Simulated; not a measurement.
# Pb2Ag2As2O2, r2SCAN with spin-orbit coupling: a self-consistent calculation at fixed positions

Program: an electronic-structure code (development build), plane waves with its own PAW datasets. The cell is a known structure type with other elements put in, then strained and with its atoms displaced. It was generated, and needn't be a real material.

## Input

Lengths are in Å, energies in eV and positions fractional. Keys for the starting density, mixing and convergence are left out.

```yaml
crystal:
  lattice:
    - [3.724623, -0.08149, -0.01259]
    - [-0.08149, 3.690134, 0.052893]
    - [-0.035008, 0.147081, 10.445667]
  atoms:
    - { symbol: Pb, position: [0.27622, 0.163397, 0.898026] }
    - { symbol: Pb, position: [0.698823, 0.725411, 0.090753] }
    - { symbol: Ag, position: [0.248024, 0.174065, 0.3456] }
    - { symbol: Ag, position: [0.77203, 0.743653, 0.683463] }
    - { symbol: As, position: [0.319411, 0.264738, 0.59495] }
    - { symbol: As, position: [0.681198, 0.774529, 0.404813] }
    - { symbol: O, position: [0.775983, 0.25949, 0.985532] }
    - { symbol: O, position: [0.353523, 0.745389, 0.991498] }
kpoints:
  mp_grid: { grid: [5, 5, 2], shift: [0.0, 0.0, 0.5] }
magnetization:
  noncollinear: true
  spin_orbit: true
scf:
  occupations: { method: fermi_dirac }
hamiltonian:
  pseudopotentials: { kind: paw_fr }
  xc: r2scan
basis:
  ecutwfc: 500
```

## Result

- Free energy: -49817.0218 eV per cell, -6227.1277 eV per atom (its zero depends on the PAW datasets)
- Energy extrapolated to zero smearing: -49816.9593 eV per cell
- Valence electrons: 108
- k-points at the start of the run: 25
- Spin: spinor wavefunctions, with every site's spin moment under 0.01 μB

Electrons near each atom are the smooth valence density's integral over a sphere (radii in Å: Pb 1.40, Ag 1.40, As 1.40, O 0.95). The spheres may overlap, only waves up to 11 Å⁻¹ are summed, and the values aren't ionic charges.

| Atom | Electrons |
|---|---|
| Pb 1 | 12.69 |
| Pb 2 | 13.22 |
| Ag 3 | 18.23 |
| Ag 4 | 18.03 |
| As 5 | 13.92 |
| As 6 | 14.07 |
| O 7 | 5.88 |
| O 8 | 6.28 |

Long-wave Fourier components of the smooth valence density, as its integral over the cell times exp(-iG·r), in electrons:

| h k l | d, Å | Re | Im |
|---|---|---|---|
| 0 0 1 | 10.442 | -8.37 | 3.22 |
| 0 0 2 | 5.221 | 11.0 | 5.22 |
| 1 0 0 | 3.722 | -13.8 | 0.59 |
| 0 1 0 | 3.686 | 9.48 | 2.77 |
| 1 0 -1 | 3.512 | 4.72 | 1.19 |
| 0 1 1 | 3.507 | -3.19 | -1.30 |
| 1 0 1 | 3.499 | -2.14 | 5.35 |
| 0 0 3 | 3.481 | 36.7 | -5.85 |
| 0 1 -1 | 3.446 | -0.74 | 6.62 |
| 0 1 2 | 3.052 | 13.6 | 9.75 |
| 1 0 -2 | 3.039 | -25.4 | -1.76 |
| 1 0 2 | 3.022 | 10.0 | -2.65 |
| 0 1 -2 | 2.972 | -15.9 | -15.8 |
| 1 -1 0 | 2.678 | 42.1 | -5.42 |

This state isn't known to be the ground state.
